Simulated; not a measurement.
# Y2Li2F8, a composed functional: a self-consistent calculation at fixed positions

Program: an electronic-structure code (development build), plane waves with its own PAW datasets. The cell is disordered. It was generated, and needn't be a real material.

## Input

Lengths are in Å, energies in eV and positions fractional. Keys for the starting density, mixing and convergence are left out.

```yaml
crystal:
  lattice:
    - [5.24516, 0.448429, 0.5211]
    - [-1.095392, 5.122171, 0.048414]
    - [0.131083, -0.525522, 5.761344]
  atoms:
    - { symbol: "Y", position: [0.802866, 0.440783, 0.046001] }
    - { symbol: "Y", position: [0.539689, 0.105041, 0.525164] }
    - { symbol: Li, position: [0.536678, 0.90444, 0.010458] }
    - { symbol: Li, position: [0.992372, 0.539004, 0.532149] }
    - { symbol: F, position: [0.319043, 0.418021, 0.275892] }
    - { symbol: F, position: [0.110964, 0.137105, 0.326567] }
    - { symbol: F, position: [0.84598, 0.872368, 0.729263] }
    - { symbol: F, position: [0.154766, 0.871795, 0.776268] }
    - { symbol: F, position: [0.118982, 0.190024, 0.772558] }
    - { symbol: F, position: [0.252542, 0.6171, 0.890833] }
    - { symbol: F, position: [0.243583, 0.772517, 0.284394] }
    - { symbol: F, position: [0.13474, 0.955004, 0.068594] }
kpoints:
  mp_grid: { grid: [4, 4, 3], shift: [0.0, 0.0, 0.0] }
magnetization:
  spin_polarized: false
scf:
  occupations: { method: fermi_dirac }
  lower_state_search: "off"
hamiltonian:
  pseudopotentials: { kind: paw }
  xc:
    exchange: { pbe: { weight: 1.0, kappa: 0.659, mu: 0.2368 } }
    correlation: pbe
basis:
  ecutwfc: 420
```

## Result

- Free energy: -14580.6255 eV per cell, -1215.0521 eV per atom (its zero depends on the PAW datasets)
- Energy extrapolated to zero smearing: -14580.4711 eV per cell
- Valence electrons: 84
- k-points at the start of the run: 26
- Spin: not polarised

Electrons near each atom are the smooth valence density's integral over a sphere (radii in Å: Y 1.40, Li 1.40, F 0.96). The spheres may overlap, only waves up to 11 Å⁻¹ are summed, and the values aren't ionic charges.

| Atom | Electrons |
|---|---|
| Y 1 | 8.63 |
| Y 2 | 8.61 |
| Li 3 | 2.86 |
| Li 4 | 2.71 |
| F 5 | 6.64 |
| F 6 | 6.65 |
| F 7 | 6.70 |
| F 8 | 6.72 |
| F 9 | 6.67 |
| F 10 | 6.66 |
| F 11 | 6.68 |
| F 12 | 6.64 |

Long-wave Fourier components of the smooth valence density, as the integral over the cell of the density times exp(-iG·r), in electrons:

| h k l | d, Å | Re | Im |
|---|---|---|---|
| 0 0 1 | 5.735 | 6.40 | 1.41 |
| 1 0 0 | 5.221 | 13.6 | -22.1 |
| 0 1 0 | 5.185 | 10.7 | 1.70 |
| 1 0 1 | 4.077 | -0.46 | 4.54 |
| 0 1 -1 | 3.990 | -0.31 | -0.49 |
| 1 -1 0 | 3.911 | -0.15 | -6.33 |
| 0 1 1 | 3.716 | -11.9 | 15.4 |
| 1 0 -1 | 3.676 | 13.7 | -8.69 |
| 1 1 0 | 3.484 | 9.63 | -1.58 |
| 1 -1 1 | 3.449 | -1.42 | -0.49 |
| 1 -1 -1 | 3.050 | -0.51 | -4.50 |
| 1 1 1 | 3.006 | 4.65 | -12.6 |
| 1 1 -1 | 2.950 | 15.0 | -5.75 |
| 0 0 2 | 2.868 | -11.5 | 6.18 |

This state isn't known to be the ground state.
